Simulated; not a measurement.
# La2NiO4, PBE: a self-consistent calculation at fixed positions

Program: an electronic-structure code (development build), plane waves with its own PAW datasets. The cell is strained, with displaced atoms. It was generated, and needn't be a real material.

## Input

Lengths are in Å, energies in eV and positions fractional. Keys for the starting density, mixing and convergence are left out.

```yaml
crystal:
  lattice:
    - [-0.016522, 3.74125, -0.008584]
    - [3.845074, -0.016522, -0.054849]
    - [2.004015, 1.876409, -6.312147]
  atoms:
    - { symbol: La, position: [0.343178, 0.345389, 0.280609] }
    - { symbol: La, position: [0.642038, 0.639266, 0.710816] }
    - { symbol: Ni, position: [0.004907, 0.999184, 0.996845] }
    - { symbol: O, position: [0.481891, 0.0073, 0.001781] }
    - { symbol: O, position: [0.005848, 0.503598, 0.996641] }
    - { symbol: O, position: [0.210658, 0.207035, 0.640713] }
    - { symbol: O, position: [0.792826, 0.818735, 0.371095] }
kpoints:
  mp_grid: { grid: [5, 5, 3], shift: [0.0, 0.5, 0.0] }
magnetization:
  spin_polarized: false
scf:
  occupations: { method: fermi_dirac }
  lower_state_search: "off"
hamiltonian:
  pseudopotentials: { kind: paw }
  xc: pbe
basis:
  ecutwfc: 420
```

## Result

- Free energy: -20617.2824 eV per cell, -2945.3261 eV per atom (its zero depends on the PAW datasets)
- Energy extrapolated to zero smearing: -20617.2372 eV per cell
- Valence electrons: 64
- k-points at the start of the run: 38
- Spin: not polarised

Electrons near each atom are the smooth valence density's integral over a sphere (radii in Å: La 1.40, Ni 1.38, O 0.95). The spheres may overlap, only waves up to 11 Å⁻¹ are summed, and the values aren't ionic charges.

| Atom | Electrons |
|---|---|
| La 1 | 8.29 |
| La 2 | 8.38 |
| Ni 3 | 18.55 |
| O 4 | 5.77 |
| O 5 | 5.73 |
| O 6 | 5.65 |
| O 7 | 5.68 |

Long-wave Fourier components of the smooth valence density, as its integral over the cell times exp(-iG·r), in electrons:

| h k l | d, Å | Re | Im |
|---|---|---|---|
| 0 0 1 | 6.279 | 16.9 | 0.59 |
| 0 1 1 | 3.705 | 12.4 | -1.03 |
| 0 1 0 | 3.646 | 11.6 | -0.62 |
| 1 0 1 | 3.590 | 13.2 | -1.53 |
| 1 0 0 | 3.581 | 10.9 | -1.50 |
| 0 0 2 | 3.139 | 14.1 | 0.27 |
| 0 1 2 | 2.872 | 11.3 | 2.20 |
| 1 0 2 | 2.796 | 10.8 | 1.09 |
| 0 1 -1 | 2.792 | 11.5 | 0.36 |
| 1 0 -1 | 2.783 | 11.9 | -1.50 |
| 1 -1 0 | 2.693 | 19.6 | -0.49 |
| 1 1 1 | 2.669 | 19.1 | -0.41 |
| 1 -1 -1 | 2.490 | -2.56 | -1.80 |
| 1 1 2 | 2.477 | 0.00 | 0.57 |

This state isn't known to be the ground state.
